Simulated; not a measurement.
# Ce2Au2K2O6, r2SCAN: a self-consistent calculation at fixed positions

Program: an electronic-structure code (development build), plane waves with its own PAW datasets. The cell is a slab in vacuum. It was generated, and needn't be a real material.

## Input

Lengths are in Å, energies in eV and positions fractional. Keys for the starting density, mixing and convergence are left out.

```yaml
crystal:
  lattice:
    - [3.99268, 0.0, 0.0]
    - [2.00237, 6.674351, 0.0]
    - [0.0, 0.0, 17.95751]
  atoms:
    - { symbol: Ce, position: [0.246712, 0.479034, 0.222088] }
    - { symbol: Ce, position: [0.516255, 0.896074, 0.297047] }
    - { symbol: Au, position: [0.854326, 0.25177, 0.361357] }
    - { symbol: Au, position: [0.911052, 0.123246, 0.168965] }
    - { symbol: K, position: [0.644967, 0.809092, 0.08156] }
    - { symbol: K, position: [0.3528, 0.311887, 0.022209] }
    - { symbol: O, position: [0.057508, 0.815763, 0.197514] }
    - { symbol: O, position: [0.666532, 0.535611, 0.303493] }
    - { symbol: O, position: [0.493473, 0.100115, 0.176235] }
    - { symbol: O, position: [0.401036, 0.240348, 0.330749] }
    - { symbol: O, position: [0.827363, 0.392955, 0.133711] }
    - { symbol: O, position: [0.016682, 0.962955, 0.357441] }
kpoints:
  mp_grid: { grid: [5, 3, 1], shift: [0.0, 0.0, 0.0] }
magnetization:
  spin_polarized: false
scf:
  occupations: { method: fermi_dirac, width: 0.1475 }
  lower_state_search: standard
hamiltonian:
  pseudopotentials: { kind: paw }
  xc: r2scan
basis:
  ecutwfc: 500
```

## Result

- Free energy: -46004.5736 eV per cell, -3833.7145 eV per atom (its zero depends on the PAW datasets)
- Energy extrapolated to zero smearing: -46004.1315 eV per cell
- Valence electrons: 116
- k-points at the start of the run: 8
- Spin: not polarised

Electrons near each atom are the smooth valence density's integral over a sphere (radii in Å: Ce 1.40, Au 1.40, K 1.40, O 0.95). The spheres may overlap, only waves up to 11 Å⁻¹ are summed, and the values aren't ionic charges.

| Atom | Electrons |
|---|---|
| Ce 1 | 9.30 |
| Ce 2 | 9.33 |
| Au 3 | 18.20 |
| Au 4 | 18.76 |
| K 5 | 7.88 |
| K 6 | 7.82 |
| O 7 | 5.67 |
| O 8 | 5.66 |
| O 9 | 5.91 |
| O 10 | 5.73 |
| O 11 | 5.69 |
| O 12 | 5.75 |

Long-wave Fourier components of the smooth valence density, as its integral over the cell times exp(-iG·r), in electrons:

| h k l | d, Å | Re | Im |
|---|---|---|---|
| 0 0 1 | 17.957 | 12.0 | -89.7 |
| 0 0 2 | 8.979 | -36.7 | -4.41 |
| 0 1 0 | 6.674 | 12.8 | -29.0 |
| 0 1 1 | 6.256 | -20.0 | -9.69 |
| 0 1 -1 | 6.256 | 19.7 | 13.4 |
| 0 0 3 | 5.986 | 7.71 | -2.99 |
| 0 1 2 | 5.356 | 0.56 | -0.69 |
| 0 1 -2 | 5.356 | -12.6 | 5.69 |
| 0 0 4 | 4.489 | -21.3 | -3.90 |
| 0 1 3 | 4.456 | -16.3 | -9.45 |
| 0 1 -3 | 4.456 | 2.61 | -1.32 |
| 1 1 0 | 3.826 | 12.8 | -4.03 |
| 1 0 0 | 3.824 | 7.22 | 15.9 |
| 1 1 1 | 3.742 | -14.0 | -5.58 |

This state isn't known to be the ground state.
